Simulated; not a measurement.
# Nd3Au3Ga9, PBEsol: a self-consistent calculation at fixed positions

Program: an electronic-structure code (development build), plane waves with its own PAW datasets. The cell is a slab in vacuum. It was generated, and needn't be a real material.

## Input

Lengths are in Å, energies in eV and positions fractional. Keys for the starting density, mixing and convergence are left out.

```yaml
crystal:
  lattice:
    - [4.344804, 0.0, 0.0]
    - [-0.031977, 4.414015, 0.0]
    - [0.0, 0.0, 32.05251528]
  atoms:
    - { symbol: Nd, position: [0.336709, 0.354582, 0.30775933] }
    - { symbol: Nd, position: [0.856954, 0.802546, 0.47554687] }
    - { symbol: Nd, position: [0.361875, 0.330059, 0.65366733] }
    - { symbol: Au, position: [0.831807, 0.862241, 0.34901524] }
    - { symbol: Au, position: [0.340599, 0.281066, 0.53015556] }
    - { symbol: Au, position: [0.867341, 0.742534, 0.69173196] }
    - { symbol: Ga, position: [0.375531, 0.798634, 0.39833068] }
    - { symbol: Ga, position: [0.884818, 0.314875, 0.56779442] }
    - { symbol: Ga, position: [0.412123, 0.723271, 0.7348102] }
    - { symbol: Ga, position: [0.818596, 0.32109, 0.39843732] }
    - { symbol: Ga, position: [0.387802, 0.738345, 0.5566068] }
    - { symbol: Ga, position: [0.892634, 0.204033, 0.73055728] }
    - { symbol: Ga, position: [0.851563, 0.796757, 0.2651898] }
    - { symbol: Ga, position: [0.368901, 0.305699, 0.43326012] }
    - { symbol: Ga, position: [0.872908, 0.752217, 0.6077043] }
kpoints:
  mp_grid: { grid: [4, 4, 1], shift: [0.5, 0.5, 0.0] }
magnetization:
  spin_polarized: false
scf:
  occupations: { method: fermi_dirac }
  lower_state_search: "off"
hamiltonian:
  pseudopotentials: { kind: paw }
  xc: pbesol
efield:
  axis: 3
  dipole_correction: true
  amplitude: -0.129
basis:
  ecutwfc: 420
```

## Result

- Free energy: -94414.8517 eV per cell, -6294.3234 eV per atom (its zero depends on the PAW datasets)
- Energy extrapolated to zero smearing: -94413.8007 eV per cell
- Valence electrons: 216
- k-points at the start of the run: 8
- Spin: not polarised

Electrons near each atom are the smooth valence density's integral over a sphere (radii in Å: Nd 1.40, Au 1.40, Ga 1.40). The spheres may overlap, only waves up to 11 Å⁻¹ are summed, and the values aren't ionic charges.

| Atom | Electrons |
|---|---|
| Nd 1 | 11.41 |
| Nd 2 | 11.45 |
| Nd 3 | 11.49 |
| Au 4 | 17.92 |
| Au 5 | 18.18 |
| Au 6 | 18.08 |
| Ga 7 | 12.17 |
| Ga 8 | 12.31 |
| Ga 9 | 11.94 |
| Ga 10 | 12.21 |
| Ga 11 | 12.42 |
| Ga 12 | 11.97 |
| Ga 13 | 11.74 |
| Ga 14 | 12.29 |
| Ga 15 | 12.12 |

Long-wave Fourier components of the smooth valence density, as its integral over the cell times exp(-iG·r), in electrons:

| h k l | d, Å | Re | Im |
|---|---|---|---|
| 0 0 1 | 32.053 | -134 | 12.3 |
| 0 0 2 | 16.026 | -5.20 | -0.85 |
| 0 0 3 | 10.684 | 42.8 | -13.4 |
| 0 0 4 | 8.013 | 3.78 | -0.21 |
| 0 0 5 | 6.410 | -15.4 | 29.1 |
| 0 0 6 | 5.342 | -25.1 | -36.8 |
| 0 0 7 | 4.579 | 39.3 | 19.3 |
| 0 1 0 | 4.414 | -6.78 | 17.6 |
| 0 1 1 | 4.373 | 6.60 | -9.86 |
| 0 1 -1 | 4.373 | 8.50 | 8.95 |
| 1 0 0 | 4.345 | 6.86 | 15.5 |
| 1 0 1 | 4.305 | 4.79 | 2.26 |
| 1 0 -1 | 4.305 | -0.13 | -4.51 |
| 0 1 2 | 4.256 | -4.06 | -12.9 |

This state isn't known to be the ground state.
